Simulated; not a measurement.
# RbZn4Mo3, PBE: a self-consistent calculation at fixed positions

Program: an electronic-structure code (development build), plane waves with its own PAW datasets. The cell is a known structure type with other elements put in, at an estimated volume. It was generated, and needn't be a real material.

## Input

Lengths are in Å, energies in eV and positions fractional. Keys for the starting density, mixing and convergence are left out.

```yaml
crystal:
  lattice:
    - [4.067355, 0.0, 0.0]
    - [0.0, 4.067355, 0.0]
    - [0.0, 0.0, 10.088979]
  atoms:
    - { symbol: Rb, position: [0.0, 0.0, 0.5] }
    - { symbol: Zn, position: [0.0, 0.5, 0.15773] }
    - { symbol: Zn, position: [0.5, 0.0, 0.15773] }
    - { symbol: Zn, position: [0.0, 0.5, 0.84227] }
    - { symbol: Zn, position: [0.5, 0.0, 0.84227] }
    - { symbol: Mo, position: [0.5, 0.5, 0.28642] }
    - { symbol: Mo, position: [0.5, 0.5, 0.71358] }
    - { symbol: Mo, position: [0.0, 0.0, 0.0] }
kpoints:
  mp_grid: { grid: [5, 5, 2], shift: [0.5, 0.5, 0.0] }
magnetization:
  spin_polarized: false
scf:
  occupations: { method: fermi_dirac }
  lower_state_search: "off"
hamiltonian:
  pseudopotentials: { kind: paw }
  xc: pbe
basis:
  ecutwfc: 420
```

## Result

- Free energy: -31400.3383 eV per cell, -3925.0423 eV per atom (its zero depends on the PAW datasets)
- Energy extrapolated to zero smearing: -31400.1420 eV per cell
- Valence electrons: 99
- k-points at the start of the run: 12
- Spin: not polarised

Electrons near each atom are the smooth valence density's integral over a sphere (radii in Å: Rb 1.40, Zn 1.40, Mo 1.40). The spheres may overlap, only waves up to 11 Å⁻¹ are summed, and the values aren't ionic charges.

| Atom | Electrons |
|---|---|
| Rb 1 | 7.47 |
| Zn 2 | 11.71 |
| Zn 3 | 11.71 |
| Zn 4 | 11.71 |
| Zn 5 | 11.71 |
| Mo 6 | 12.63 |
| Mo 7 | 12.63 |
| Mo 8 | 12.65 |

Long-wave Fourier components of the smooth valence density, as its integral over the cell times exp(-iG·r), in electrons:

| h k l | d, Å | Re | Im |
|---|---|---|---|
| 0 0 1 | 10.089 | 24.3 | 0.00 |
| 0 0 2 | 5.045 | -19.0 | 0.00 |
| 0 1 0 | 4.067 | -4.32 | 0.00 |
| 1 0 0 | 4.067 | -4.32 | 0.00 |
| 0 1 1 | 3.772 | 8.24 | 0.00 |
| 0 1 -1 | 3.772 | 8.24 | 0.00 |
| 1 0 1 | 3.772 | 8.24 | 0.00 |
| 1 0 -1 | 3.772 | 8.24 | 0.00 |
| 0 0 3 | 3.363 | -20.7 | 0.00 |
| 0 1 2 | 3.166 | 27.1 | 0.00 |
| 0 1 -2 | 3.166 | 27.1 | 0.00 |
| 1 0 2 | 3.166 | 27.1 | 0.00 |
| 1 0 -2 | 3.166 | 27.1 | 0.00 |
| 1 1 0 | 2.876 | -6.82 | 0.00 |

This state isn't known to be the ground state.
